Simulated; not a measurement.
# PbTiF6, PBEsol +U with spin-orbit coupling: a self-consistent calculation at fixed positions

Program: an electronic-structure code (development build), plane waves with its own PAW datasets. The cell is a known structure type with other elements put in, at an estimated volume. It was generated, and needn't be a real material.

## Input

Lengths are in Å, energies in eV and positions fractional. Keys for the starting density, mixing and convergence are left out.

```yaml
crystal:
  lattice:
    - [2.62561, 4.547687, 0.0]
    - [-2.62561, 4.547687, 0.0]
    - [0.0, -3.031788, 4.703591]
  atoms:
    - { symbol: Pb, position: [0.5, 0.5, 0.5] }
    - { symbol: Ti, position: [0.0, 0.0, 0.0], spin: 1, spin_axis: [0.5, 0.86603, 0.0] }
    - { symbol: F, position: [0.239, 0.619, 0.76] }
    - { symbol: F, position: [0.902, 0.239, 0.76] }
    - { symbol: F, position: [0.619, 0.902, 0.76] }
    - { symbol: F, position: [0.761, 0.381, 0.24] }
    - { symbol: F, position: [0.098, 0.761, 0.24] }
    - { symbol: F, position: [0.381, 0.098, 0.24] }
kpoints:
  mp_grid: { grid: [4, 4, 4], shift: [0.0, 0.0, 0.0] }
magnetization:
  noncollinear: true
  spin_orbit: true
scf:
  occupations: { method: fermi_dirac }
hamiltonian:
  pseudopotentials: { kind: paw_fr }
  xc: pbesol
  hubbard:
    projectors: all-electron-ortho-atomic
    sites: [{ species: Ti, l: d, u_eff: 2.04 }]
basis:
  ecutwfc: 420
```

## Result

- Free energy: -19071.9706 eV per cell, -2383.9963 eV per atom (its zero depends on the PAW datasets)
- Energy extrapolated to zero smearing: -19071.9555 eV per cell
- Valence electrons: 68
- k-points at the start of the run: 36
- Spin: spinor wavefunctions, with every site's spin moment under 0.01 μB

Electrons near each atom are the smooth valence density's integral over a sphere (radii in Å: Pb 1.40, Ti 1.40, F 0.96). The spheres may overlap, only waves up to 11 Å⁻¹ are summed, and the values aren't ionic charges.

| Atom | Electrons |
|---|---|
| Pb 1 | 12.33 |
| Ti 2 | 11.35 |
| F 3 | 6.72 |
| F 4 | 6.72 |
| F 5 | 6.72 |
| F 6 | 6.72 |
| F 7 | 6.72 |
| F 8 | 6.72 |

Eigenvalues of the Hubbard occupation matrices (spin and orbital together):

- Ti 2 3d: 0.14 0.14 0.16 0.16 0.16 0.16 0.27 0.27 0.27 0.27

Long-wave Fourier components of the smooth valence density, as its integral over the cell times exp(-iG·r), in electrons:

| h k l | d, Å | Re | Im |
|---|---|---|---|
| 0 0 1 | 4.704 | 1.20 | 0.00 |
| 0 1 0 | 4.328 | 0.79 | 0.00 |
| 1 0 0 | 4.328 | 0.79 | 0.00 |
| 1 1 -1 | 4.328 | 0.79 | 0.00 |
| 1 1 0 | 3.822 | 20.6 | 0.00 |
| 0 1 -1 | 3.822 | 20.6 | 0.00 |
| 1 0 -1 | 3.822 | 20.6 | 0.00 |
| 0 1 1 | 2.787 | 11.0 | 0.00 |
| 1 0 1 | 2.787 | 11.0 | 0.00 |
| 1 1 -2 | 2.787 | 11.0 | 0.00 |
| 1 -1 0 | 2.626 | -1.82 | 0.00 |
| 1 2 -1 | 2.626 | -1.82 | 0.00 |
| 2 1 -1 | 2.626 | -1.82 | 0.00 |
| 1 1 1 | 2.398 | -1.07 | 0.00 |

This state isn't known to be the ground state.
